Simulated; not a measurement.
# PdPtCl6, PBE: a self-consistent calculation at fixed positions

Program: an electronic-structure code (development build), plane waves with its own PAW datasets. The cell is disordered. It was generated, and needn't be a real material.

## Input

Lengths are in Å, energies in eV and positions fractional. Keys for the starting density, mixing and convergence are left out.

```yaml
crystal:
  lattice:
    - [6.858287, 0.181805, -0.134564]
    - [0.088924, 5.2951, 0.121551]
    - [0.873494, -1.063915, 5.883855]
  atoms:
    - { symbol: Pd, position: [0.183068, 0.39191, 0.202448] }
    - { symbol: Pt, position: [0.649602, 0.983461, 0.872909] }
    - { symbol: Cl, position: [0.906804, 0.922897, 0.250726] }
    - { symbol: Cl, position: [0.044588, 0.148745, 0.65597] }
    - { symbol: Cl, position: [0.788146, 0.509893, 0.515255] }
    - { symbol: Cl, position: [0.49684, 0.794202, 0.317765] }
    - { symbol: Cl, position: [0.216587, 0.741462, 0.831801] }
    - { symbol: Cl, position: [0.429035, 0.293031, 0.584172] }
kpoints:
  mp_grid: { grid: [3, 4, 3], shift: [0.0, 0.0, 0.0] }
magnetization:
  spin_polarized: false
scf:
  occupations: { method: fermi_dirac }
  lower_state_search: "off"
hamiltonian:
  pseudopotentials: { kind: paw }
  xc: pbe
basis:
  ecutwfc: 420
```

## Result

- Free energy: -25965.7452 eV per cell, -3245.7182 eV per atom (its zero depends on the PAW datasets)
- Energy extrapolated to zero smearing: -25965.4735 eV per cell
- Valence electrons: 78
- k-points at the start of the run: 19
- Spin: not polarised

Electrons near each atom are the smooth valence density's integral over a sphere (radii in Å: Pd 1.40, Pt 1.40, Cl 1.28). The spheres may overlap, only waves up to 11 Å⁻¹ are summed, and the values aren't ionic charges.

| Atom | Electrons |
|---|---|
| Pd 1 | 16.65 |
| Pt 2 | 16.30 |
| Cl 3 | 5.96 |
| Cl 4 | 5.93 |
| Cl 5 | 5.94 |
| Cl 6 | 5.96 |
| Cl 7 | 5.95 |
| Cl 8 | 5.93 |

Long-wave Fourier components of the smooth valence density, as its integral over the cell times exp(-iG·r), in electrons:

| h k l | d, Å | Re | Im |
|---|---|---|---|
| 1 0 0 | 6.799 | -0.74 | -2.99 |
| 0 0 1 | 5.923 | 1.88 | -1.76 |
| 0 1 0 | 5.226 | 5.36 | -3.91 |
| 1 0 1 | 4.782 | -13.5 | -9.27 |
| 1 1 0 | 4.274 | -16.6 | 13.0 |
| 0 1 -1 | 4.267 | 11.5 | -11.0 |
| 1 0 -1 | 4.206 | 10.3 | 7.61 |
| 1 -1 0 | 4.024 | 1.40 | 23.8 |
| 1 -1 1 | 3.684 | 0.48 | 4.45 |
| 0 1 1 | 3.644 | 7.03 | 18.8 |
| 1 1 -1 | 3.548 | -5.32 | 4.61 |
| 2 0 0 | 3.399 | -7.79 | -15.7 |
| 1 1 1 | 3.390 | -5.87 | 20.4 |
| 2 0 1 | 3.127 | -4.41 | -12.9 |

This state isn't known to be the ground state.
